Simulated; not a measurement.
# NiKNa2O2, PBEsol +U: a self-consistent calculation at fixed positions

Program: an electronic-structure code (development build), plane waves with its own PAW datasets. The cell is a known structure type with other elements put in, at an estimated volume. It was generated, and needn't be a real material.

## Input

Lengths are in Å, energies in eV and positions fractional. Keys for the starting density, mixing and convergence are left out.

```yaml
crystal:
  lattice:
    - [0.0, 4.278811, 0.0]
    - [4.278811, 0.0, 0.0]
    - [2.139406, 2.139406, -5.384855]
  symmetry: { detect: false, time_reversal: true }
  atoms:
    - { symbol: Ni, position: [0.0, 0.0, 0.0], spin: 2.0 }
    - { symbol: K, position: [0.581, 0.581, 0.838] }
    - { symbol: Na, position: [0.266, 0.766, 0.468] }
    - { symbol: Na, position: [0.766, 0.266, 0.468] }
    - { symbol: O, position: [0.833, 0.833, 0.334] }
    - { symbol: O, position: [0.159, 0.159, 0.682] }
kpoints:
  mp_grid: { grid: [5, 5, 4], shift: [0.0, 0.0, 0.5] }
magnetization:
  spin_polarized: true
scf:
  occupations: { method: fermi_dirac }
  lower_state_search: standard
hamiltonian:
  pseudopotentials: { kind: paw }
  xc: pbesol
  hubbard:
    projectors: all-electron-ortho-atomic
    sites:
      - { species: Ni, l: d, u_eff: 2.89 }
      - { species: O, l: p, u_eff: 2.64 }
    v: [{ species: [Ni, O], l: [d, p], v: 0.21, r_cut: 2.055 }]
basis:
  ecutwfc: 420
```

## Result

- Free energy: -11392.9315 eV per cell, -1898.8219 eV per atom (its zero depends on the PAW datasets)
- Energy extrapolated to zero smearing: -11392.9314 eV per cell
- Valence electrons: 57
- k-points at the start of the run: 50
- Spin: collinear
- Total spin moment of the cell: about 1.0 μB

Electrons near each atom are the smooth valence density's integral over a sphere (radii in Å: Ni 1.38, K 1.40, Na 1.40, O 0.95). The spheres may overlap, only waves up to 11 Å⁻¹ are summed, and the values aren't ionic charges. The spin moments are the program's own, from other spheres that don't overlap.

| Atom | Electrons | Spin moment, μB |
|---|---|---|
| Ni 1 | 18.40 | 0.83 |
| K 2 | 7.87 | -0.01 |
| Na 3 | 8.50 | 0.00 |
| Na 4 | 8.50 | 0.00 |
| O 5 | 5.69 | 0.06 |
| O 6 | 5.69 | 0.07 |

Long-wave Fourier components of the smooth valence density, as its integral over the cell times exp(-iG·r), in electrons:

| h k l | d, Å | Re | Im |
|---|---|---|---|
| 0 0 1 | 5.385 | -0.74 | 3.21 |
| 0 1 1 | 3.977 | 15.3 | -3.20 |
| 1 0 1 | 3.977 | 15.2 | -3.20 |
| 0 1 0 | 3.977 | 15.3 | 3.20 |
| 1 0 0 | 3.977 | 15.2 | 3.20 |
| 1 -1 0 | 3.026 | 14.4 | 0.00 |
| 1 1 1 | 3.026 | 14.3 | 0.00 |
| 0 1 2 | 2.750 | 4.23 | -3.99 |
| 1 0 2 | 2.750 | 4.20 | -3.99 |
| 0 1 -1 | 2.750 | 4.23 | 3.99 |
| 1 0 -1 | 2.750 | 4.20 | 3.99 |
| 0 0 2 | 2.692 | 17.9 | 9.59 |
| 1 1 2 | 2.638 | 23.4 | 6.50 |
| 1 -1 1 | 2.638 | 23.5 | 6.50 |

This state isn't known to be the ground state.
